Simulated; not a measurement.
# Li4Sn2Zn2, PBE: a self-consistent calculation at fixed positions

Program: an electronic-structure code (development build), plane waves with its own PAW datasets. The cell is strained, with displaced atoms. It was generated, and needn't be a real material.

## Input

Lengths are in Å, energies in eV and positions fractional. Keys for the starting density, mixing and convergence are left out.

```yaml
crystal:
  lattice:
    - [-3.338519, 6.640078, 3.312483]
    - [3.368987, -0.009769, 3.362489]
    - [3.352505, 3.323675, 0.006713]
  atoms:
    - { symbol: Li, position: [0.112543, 0.352536, 0.265943] }
    - { symbol: Li, position: [0.64195, 0.897376, 0.195303] }
    - { symbol: Li, position: [0.367578, 0.119784, 0.739055] }
    - { symbol: Li, position: [0.895716, 0.648089, 0.714189] }
    - { symbol: Sn, position: [0.980105, 0.999226, 0.011514] }
    - { symbol: Sn, position: [0.501501, 0.509069, 0.985334] }
    - { symbol: Zn, position: [0.254679, 0.788415, 0.468912] }
    - { symbol: Zn, position: [0.743855, 0.223067, 0.499002] }
kpoints:
  mp_grid: { grid: [3, 5, 5], shift: [0.5, 0.0, 0.5] }
magnetization:
  spin_polarized: false
scf:
  occupations: { method: fermi_dirac }
  lower_state_search: "off"
hamiltonian:
  pseudopotentials: { kind: paw }
  xc: pbe
basis:
  ecutwfc: 420
```

## Result

- Free energy: -19507.1475 eV per cell, -2438.3934 eV per atom (its zero depends on the PAW datasets)
- Energy extrapolated to zero smearing: -19507.0983 eV per cell
- Valence electrons: 64
- k-points at the start of the run: 38
- Spin: not polarised

Electrons near each atom are the smooth valence density's integral over a sphere (radii in Å: Li 1.40, Sn 1.40, Zn 1.40). The spheres may overlap, only waves up to 11 Å⁻¹ are summed, and the values aren't ionic charges.

| Atom | Electrons |
|---|---|
| Li 1 | 2.71 |
| Li 2 | 2.79 |
| Li 3 | 2.69 |
| Li 4 | 2.77 |
| Sn 5 | 12.25 |
| Sn 6 | 12.19 |
| Zn 7 | 10.99 |
| Zn 8 | 11.00 |

Long-wave Fourier components of the smooth valence density, as its integral over the cell times exp(-iG·r), in electrons:

| h k l | d, Å | Re | Im |
|---|---|---|---|
| 1 0 0 | 7.679 | -0.17 | 1.70 |
| 0 1 0 | 4.051 | 4.72 | 0.31 |
| 0 1 1 | 4.048 | -1.95 | -0.87 |
| 1 0 1 | 4.017 | -1.55 | -0.03 |
| 1 -1 0 | 3.878 | 1.04 | 0.88 |
| 1 1 1 | 3.863 | 0.65 | -0.48 |
| 0 0 1 | 3.853 | 0.65 | -1.63 |
| 2 0 0 | 3.840 | 0.63 | 2.06 |
| 1 -1 -1 | 3.353 | 27.7 | 1.31 |
| 1 1 0 | 3.346 | 27.3 | 0.46 |
| 2 0 1 | 3.324 | 27.4 | 3.55 |
| 2 -1 0 | 3.072 | -2.91 | 1.49 |
| 1 0 -1 | 3.062 | 0.82 | 2.84 |
| 2 1 1 | 3.058 | 2.10 | 1.34 |

This state isn't known to be the ground state.
